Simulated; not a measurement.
# LuS2Rb, a composed functional: a self-consistent calculation at fixed positions

Program: an electronic-structure code (development build), plane waves with its own PAW datasets. The cell is strained, with displaced atoms. It was generated, and needn't be a real material.

## Input

Lengths are in Å, energies in eV and positions fractional. Keys for the starting density, mixing and convergence are left out.

```yaml
crystal:
  lattice:
    - [2.03634, 3.534631, -0.003289]
    - [-2.047256, 3.540933, 0.00202]
    - [-0.006489, -2.359919, 7.806046]
  atoms:
    - { symbol: Lu, position: [0.459148, 0.548952, 0.499909] }
    - { symbol: S, position: [0.274098, 0.191669, 0.683438] }
    - { symbol: S, position: [0.718854, 0.814178, 0.300296] }
    - { symbol: Rb, position: [0.975768, 0.993327, 0.997036] }
kpoints:
  mp_grid: { grid: [3, 3, 1], shift: [0, 0, 0] }
magnetization:
  spin_polarized: false
scf:
  occupations: { method: fermi_dirac, width: 0.1135 }
hamiltonian:
  pseudopotentials: { kind: paw }
  xc: { exchange: pbesol, correlation: pbesol, exx: { coeff: 0.057 } }
basis:
  ecutwfc: 420
```

## Result

The hybrid ran on the mesh above. Its free energy and density were then corrected to a 5×5×3 mesh, by adding the change that a PBEsol run showed between the two meshes.

- Free energy: -19618.8905 eV per cell, -4904.7226 eV per atom (its zero depends on the PAW datasets)
- Valence electrons: 46
- k-points at the start of the run: 5
- Spin: not polarised

Electrons near each atom are the smooth valence density's integral over a sphere (radii in Å: Lu 1.40, S 1.32, Rb 1.40). The spheres may overlap, only waves up to 11 Å⁻¹ are summed, and the values aren't ionic charges.

| Atom | Electrons |
|---|---|
| Lu 1 | 22.76 |
| S 2 | 5.38 |
| S 3 | 5.31 |
| Rb 4 | 7.46 |

Long-wave Fourier components of the smooth valence density, as its integral over the cell times exp(-iG·r), in electrons:

| h k l | d, Å | Re | Im |
|---|---|---|---|
| 0 0 1 | 7.806 | -19.4 | -0.10 |
| 0 0 2 | 3.903 | 19.2 | -0.35 |
| 0 1 0 | 3.503 | -10.1 | 5.78 |
| 1 1 -1 | 3.498 | -12.5 | 1.78 |
| 1 0 0 | 3.491 | -14.2 | -3.99 |
| 0 1 -1 | 3.388 | 15.7 | -5.01 |
| 1 1 0 | 3.386 | 16.6 | -0.03 |
| 1 0 -1 | 3.384 | 16.9 | 5.45 |
| 0 1 1 | 3.033 | 24.6 | -4.79 |
| 1 1 -2 | 3.028 | 26.1 | -0.71 |
| 1 0 1 | 3.021 | 26.1 | 5.49 |
| 1 0 -2 | 2.823 | -8.48 | -4.07 |
| 1 1 1 | 2.822 | -10.2 | 1.79 |
| 0 1 -2 | 2.822 | -10.3 | 4.89 |

This state isn't known to be the ground state.
